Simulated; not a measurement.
# Dy2Mg2, PBEsol: a self-consistent calculation at fixed positions

Program: an electronic-structure code (development build), plane waves with its own PAW datasets. The cell is a known structure type with other elements put in, at an estimated volume. It was generated, and needn't be a real material.

## Input

Lengths are in Å, energies in eV and positions fractional. Keys for the starting density, mixing and convergence are left out.

```yaml
crystal:
  lattice:
    - [5.2597815, 0.0, 0.0]
    - [0.0, 6.36118839, 0.0]
    - [0.03185051, 0.0, 5.52942386]
  atoms:
    - { symbol: Dy, position: [0.0, 0.182, 0.25] }
    - { symbol: Dy, position: [0.0, 0.818, 0.75] }
    - { symbol: Mg, position: [0.5, 0.68, 0.25] }
    - { symbol: Mg, position: [0.5, 0.32, 0.75] }
kpoints:
  mp_grid: { grid: [4, 3, 3], shift: [0.0, 0.0, 0.5] }
magnetization:
  spin_polarized: false
scf:
  occupations: { method: fermi_dirac }
  lower_state_search: "off"
hamiltonian:
  pseudopotentials: { kind: paw }
  xc: pbesol
basis:
  ecutwfc: 420
```

## Result

- Free energy: -24808.2201 eV per cell, -6202.0550 eV per atom (its zero depends on the PAW datasets)
- Energy extrapolated to zero smearing: -24807.3560 eV per cell
- Valence electrons: 60
- k-points at the start of the run: 14
- Spin: not polarised

Electrons near each atom are the smooth valence density's integral over a sphere (radii in Å: Dy 1.40, Mg 1.40). The spheres may overlap, only waves up to 11 Å⁻¹ are summed, and the values aren't ionic charges.

| Atom | Electrons |
|---|---|
| Dy 1 | 17.76 |
| Dy 2 | 17.76 |
| Mg 3 | 8.67 |
| Mg 4 | 8.67 |

Long-wave Fourier components of the smooth valence density, as the integral over the cell of the density times exp(-iG·r), in electrons:

| h k l | d, Å | Re | Im |
|---|---|---|---|
| 0 1 0 | 6.361 | 6.92 | 0.00 |
| 1 0 0 | 5.260 | 16.0 | 0.00 |
| 0 1 1 | 4.173 | -13.1 | 0.00 |
| 0 1 -1 | 4.173 | 13.1 | 0.00 |
| 1 1 0 | 4.053 | 19.2 | 0.00 |
| 1 -1 0 | 4.053 | 19.2 | 0.00 |
| 1 1 1 | 3.276 | -37.6 | 0.00 |
| 1 -1 1 | 3.276 | 37.6 | 0.00 |
| 1 1 -1 | 3.262 | 37.5 | 0.00 |
| 1 -1 -1 | 3.262 | -37.5 | 0.00 |
| 0 2 0 | 3.181 | -26.4 | 0.00 |
| 0 0 2 | 2.765 | -37.6 | 0.00 |
| 0 2 1 | 2.757 | -28.5 | 0.00 |
| 0 2 -1 | 2.757 | 28.5 | 0.00 |

This state isn't known to be the ground state. Spin polarisation was switched off, and a magnetic state may lie much lower.
